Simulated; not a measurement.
# CdS2O6, PBE: a self-consistent calculation at fixed positions

Program: an electronic-structure code (development build), plane waves with its own PAW datasets. The cell is a known structure type with other elements put in, then strained and with its atoms displaced. It was generated, and needn't be a real material.

## Input

Lengths are in Å, energies in eV and positions fractional. Keys for the starting density, mixing and convergence are left out.

```yaml
crystal:
  lattice:
    - [4.644959, 0.093352, 0.010531]
    - [-2.241635, 4.158551, 0.078831]
    - [0.010616, 0.097893, 4.723625]
  atoms:
    - { symbol: Cd, position: [0.998163, 0.004101, 0.984983] }
    - { symbol: S, position: [0.310997, 0.675148, 0.502484] }
    - { symbol: S, position: [0.659397, 0.324691, 0.501351] }
    - { symbol: O, position: [0.626827, 0.985165, 0.294634] }
    - { symbol: O, position: [0.998498, 0.619537, 0.294151] }
    - { symbol: O, position: [0.371322, 0.378952, 0.27829] }
    - { symbol: O, position: [0.006043, 0.391109, 0.712777] }
    - { symbol: O, position: [0.38097, 0.002919, 0.700402] }
    - { symbol: O, position: [0.617604, 0.626802, 0.710642] }
kpoints:
  mp_grid: { grid: [4, 4, 4], shift: [0.0, 0.5, 0.5] }
magnetization:
  spin_polarized: false
scf:
  occupations: { method: fermi_dirac, width: 0.0163 }
  lower_state_search: "off"
hamiltonian:
  pseudopotentials: { kind: paw }
  xc: pbe
basis:
  ecutwfc: 420
```

## Result

- Free energy: -13451.3282 eV per cell, -1494.5920 eV per atom (its zero depends on the PAW datasets)
- Energy extrapolated to zero smearing: -13451.3280 eV per cell
- Valence electrons: 68
- k-points at the start of the run: 32
- Spin: not polarised

Electrons near each atom are the smooth valence density's integral over a sphere (radii in Å: Cd 1.40, S 1.32, O 0.95). The spheres may overlap, only waves up to 11 Å⁻¹ are summed, and the values aren't ionic charges.

| Atom | Electrons |
|---|---|
| Cd 1 | 18.73 |
| S 2 | 7.24 |
| S 3 | 6.86 |
| O 4 | 5.74 |
| O 5 | 5.83 |
| O 6 | 5.69 |
| O 7 | 5.82 |
| O 8 | 5.85 |
| O 9 | 5.72 |

Long-wave Fourier components of the smooth valence density, as its integral over the cell times exp(-iG·r), in electrons:

| h k l | d, Å | Re | Im |
|---|---|---|---|
| 0 0 1 | 4.721 | 0.68 | 1.54 |
| 0 1 0 | 4.200 | 7.89 | 0.33 |
| 1 0 0 | 4.132 | 8.20 | -0.28 |
| 1 -1 0 | 3.997 | 7.63 | 1.05 |
| 0 1 1 | 3.203 | 16.7 | 0.36 |
| 1 0 1 | 3.145 | 17.0 | 1.23 |
| 0 1 -1 | 3.076 | 16.1 | -1.91 |
| 1 -1 -1 | 3.076 | 17.5 | 0.16 |
| 1 0 -1 | 3.075 | 16.6 | -0.89 |
| 1 -1 1 | 3.026 | 18.0 | 1.53 |
| 1 1 0 | 2.440 | 3.07 | 0.30 |
| 0 0 2 | 2.360 | -5.23 | 1.68 |
| 1 -2 0 | 2.357 | 4.84 | 1.04 |
| 2 -1 0 | 2.321 | 2.95 | 0.52 |

This state isn't known to be the ground state.
